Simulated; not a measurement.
# Co2Cl4, PBE: a self-consistent calculation at fixed positions

Program: an electronic-structure code (development build), plane waves with its own PAW datasets. The cell is a crystal's, with a point defect. It was generated, and needn't be a real material.

## Input

Lengths are in Å, energies in eV and positions fractional. Keys for the starting density, mixing and convergence are left out.

```yaml
crystal:
  lattice:
    - [2.037471, -4.923497, -3.011765]
    - [-0.002218, 1.845141, -3.014131]
    - [5.124457, 3.378271, -0.000365]
  atoms:
    - { symbol: Co, position: [0.014746, 0.054526, 0.006208] }
    - { symbol: Cl, position: [0.504996, 0.508034, 0.011978] }
    - { symbol: Co, position: [0.116256, 0.633307, 0.739959] }
    - { symbol: Cl, position: [0.661343, 0.079572, 0.781522] }
    - { symbol: Cl, position: [0.365416, 0.891342, 0.259824] }
    - { symbol: Cl, position: [0.888734, 0.355358, 0.25128] }
kpoints:
  mp_grid: { grid: [3, 5, 3], shift: [0.0, 0.5, 0.0] }
magnetization:
  spin_polarized: false
scf:
  occupations: { method: fermi_dirac }
  lower_state_search: "off"
hamiltonian:
  pseudopotentials: { kind: paw }
  xc: pbe
basis:
  ecutwfc: 420
```

## Result

- Free energy: -14565.9618 eV per cell, -2427.6603 eV per atom (its zero depends on the PAW datasets)
- Energy extrapolated to zero smearing: -14565.7612 eV per cell
- Valence electrons: 62
- k-points at the start of the run: 23
- Spin: not polarised

Electrons near each atom are the smooth valence density's integral over a sphere (radii in Å: Co 1.39, Cl 1.28). The spheres may overlap, only waves up to 11 Å⁻¹ are summed, and the values aren't ionic charges.

| Atom | Electrons |
|---|---|
| Co 1 | 16.43 |
| Cl 2 | 6.13 |
| Co 3 | 15.95 |
| Cl 4 | 6.13 |
| Cl 5 | 6.12 |
| Cl 6 | 6.18 |

Long-wave Fourier components of the smooth valence density, as its integral over the cell times exp(-iG·r), in electrons:

| h k l | d, Å | Re | Im |
|---|---|---|---|
| 1 0 0 | 6.030 | 18.7 | -7.25 |
| 0 0 1 | 5.792 | 20.9 | 8.43 |
| 1 0 -1 | 4.590 | 3.69 | -7.08 |
| 1 0 1 | 3.859 | 13.4 | 7.59 |
| 0 1 0 | 3.381 | 3.75 | 2.90 |
| 0 1 1 | 3.379 | 0.79 | -11.5 |
| 2 0 0 | 3.015 | 15.8 | -11.3 |
| 1 -1 -1 | 3.014 | 16.0 | 12.9 |
| 1 1 0 | 3.014 | 14.5 | 3.45 |
| 0 0 2 | 2.896 | -6.36 | -0.94 |
| 1 -1 0 | 2.889 | -6.36 | 3.70 |
| 1 1 1 | 2.886 | -7.90 | -6.14 |
| 2 0 -1 | 2.885 | -6.52 | -1.63 |
| 1 0 -2 | 2.806 | 2.77 | 7.14 |

This state isn't known to be the ground state.
